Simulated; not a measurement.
# Ge2Cr2Nd, PBE +U: a self-consistent calculation at fixed positions

Program: an electronic-structure code (development build), plane waves with its own PAW datasets. The cell is a known structure type with other elements put in, at an estimated volume. It was generated, and needn't be a real material.

## Input

Lengths are in Å, energies in eV and positions fractional. Keys for the starting density, mixing and convergence are left out.

```yaml
crystal:
  lattice:
    - [0.0, 4.28610762, 0.0]
    - [4.28610762, 0.0, 0.0]
    - [2.14305331, 2.14305331, -4.97802375]
  atoms:
    - { symbol: Ge, position: [0.375, 0.375, 0.25] }
    - { symbol: Ge, position: [0.625, 0.625, 0.75] }
    - { symbol: Cr, position: [0.75, 0.25, 0.5], spin: 3.0 }
    - { symbol: Cr, position: [0.25, 0.75, 0.5], spin: 3.0 }
    - { symbol: Nd, position: [0.0, 0.0, 0.0], spin: 3.0 }
kpoints:
  mp_grid: { grid: [5, 5, 4], shift: [0.5, 0.5, 0.5] }
magnetization:
  spin_polarized: true
scf:
  occupations: { method: fermi_dirac, width: 0.0156 }
hamiltonian:
  pseudopotentials: { kind: paw }
  xc: pbe
  hubbard:
    projectors: all-electron-ortho-atomic
    sites:
      - { species: Cr, l: d, u_eff: 4.46 }
      - { species: Nd, l: f, u_eff: 4.59 }
basis:
  ecutwfc: 420
```

## Result

- Free energy: -22672.4083 eV per cell, -4534.4817 eV per atom (its zero depends on the PAW datasets)
- Energy extrapolated to zero smearing: -22672.4072 eV per cell
- Valence electrons: 70
- k-points at the start of the run: 50 (the crystal's symmetry wasn't imposed)
- Spin: collinear
- Total spin moment of the cell: about 3.2 μB

Electrons near each atom are the smooth valence density's integral over a sphere (radii in Å: Ge 1.40, Cr 1.40, Nd 1.40). The spheres may overlap, only waves up to 11 Å⁻¹ are summed, and the values aren't ionic charges. The spin moments are the program's own, from other spheres that don't overlap.

| Atom | Electrons | Spin moment, μB |
|---|---|---|
| Ge 1 | 13.34 | -0.01 |
| Ge 2 | 13.34 | -0.01 |
| Cr 3 | 13.48 | 3.63 |
| Cr 4 | 13.49 | -3.62 |
| Nd 5 | 11.43 | 3.07 |

Long-wave Fourier components of the smooth valence density, as its integral over the cell times exp(-iG·r), in electrons:

| h k l | d, Å | Re | Im |
|---|---|---|---|
| 0 0 1 | 4.978 | -13.6 | -0.01 |
| 0 1 0 | 3.937 | -7.08 | 0.01 |
| 1 0 0 | 3.937 | -7.08 | 0.00 |
| 0 1 1 | 3.937 | -7.08 | -0.01 |
| 1 0 1 | 3.937 | -7.08 | 0.00 |
| 1 -1 0 | 3.031 | 7.05 | 0.00 |
| 1 1 1 | 3.031 | 7.04 | 0.00 |
| 0 1 -1 | 2.624 | 18.0 | 0.01 |
| 1 0 -1 | 2.624 | 18.0 | 0.00 |
| 0 1 2 | 2.624 | 18.0 | -0.01 |
| 1 0 2 | 2.624 | 18.0 | 0.00 |
| 1 1 0 | 2.589 | 22.2 | 0.01 |
| 1 -1 1 | 2.589 | 22.2 | -0.01 |
| 1 -1 -1 | 2.589 | 22.2 | 0.01 |

This state isn't known to be the ground state. An open f shell has many self-consistent states, and a run often ends in a higher one.
